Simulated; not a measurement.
# CaMg2Bi2, PBE: a self-consistent calculation at fixed positions

Program: an electronic-structure code (development build), plane waves with its own PAW datasets. The cell is a known structure type with other elements put in, then strained and with its atoms displaced. It was generated, and needn't be a real material.

## Input

Lengths are in Å, energies in eV and positions fractional. Keys for the starting density, mixing and convergence are left out.

```yaml
crystal:
  lattice:
    - [4.804426, 0.017463, 0.049755]
    - [-2.38709, 4.257726, -0.007002]
    - [0.080932, 0.033574, 7.701991]
  atoms:
    - { symbol: Ca, position: [0.049915, 0.034606, 0.98984] }
    - { symbol: Mg, position: [0.287244, 0.682643, 0.65397] }
    - { symbol: Mg, position: [0.593976, 0.252868, 0.38798] }
    - { symbol: Bi, position: [0.43728, 0.690014, 0.240894] }
    - { symbol: Bi, position: [0.682489, 0.287815, 0.774293] }
kpoints:
  mp_grid: { grid: [4, 4, 3], shift: [0.0, 0.0, 0.0] }
magnetization:
  spin_polarized: false
scf:
  occupations: { method: fermi_dirac }
  lower_state_search: "off"
hamiltonian:
  pseudopotentials: { kind: paw }
  xc: pbe
basis:
  ecutwfc: 420
```

## Result

- Free energy: -30459.3779 eV per cell, -6091.8756 eV per atom (its zero depends on the PAW datasets)
- Energy extrapolated to zero smearing: -30459.3703 eV per cell
- Valence electrons: 60
- k-points at the start of the run: 26
- Spin: not polarised

Electrons near each atom are the smooth valence density's integral over a sphere (radii in Å: Ca 1.40, Mg 1.40, Bi 1.40). The spheres may overlap, only waves up to 11 Å⁻¹ are summed, and the values aren't ionic charges.

| Atom | Electrons |
|---|---|
| Ca 1 | 8.40 |
| Mg 2 | 8.86 |
| Mg 3 | 8.87 |
| Bi 4 | 13.01 |
| Bi 5 | 13.07 |

Long-wave Fourier components of the smooth valence density, as its integral over the cell times exp(-iG·r), in electrons:

| h k l | d, Å | Re | Im |
|---|---|---|---|
| 0 0 1 | 7.700 | -0.67 | 2.01 |
| 0 1 0 | 4.266 | -3.03 | -2.69 |
| 1 0 0 | 4.199 | -16.1 | 0.16 |
| 1 -1 0 | 4.173 | -12.3 | 1.63 |
| 0 0 2 | 3.850 | -14.4 | 3.13 |
| 0 1 1 | 3.745 | 15.6 | -1.26 |
| 1 0 1 | 3.721 | 7.49 | 8.15 |
| 0 1 -1 | 3.719 | -0.13 | 0.32 |
| 1 -1 1 | 3.691 | 19.4 | -8.00 |
| 1 0 -1 | 3.652 | 14.2 | -7.86 |
| 1 -1 -1 | 3.648 | 4.37 | 10.5 |
| 0 1 2 | 2.870 | 26.5 | -1.45 |
| 1 0 2 | 2.870 | 2.31 | -6.00 |
| 1 -1 2 | 2.850 | 24.3 | -5.55 |

This state isn't known to be the ground state.
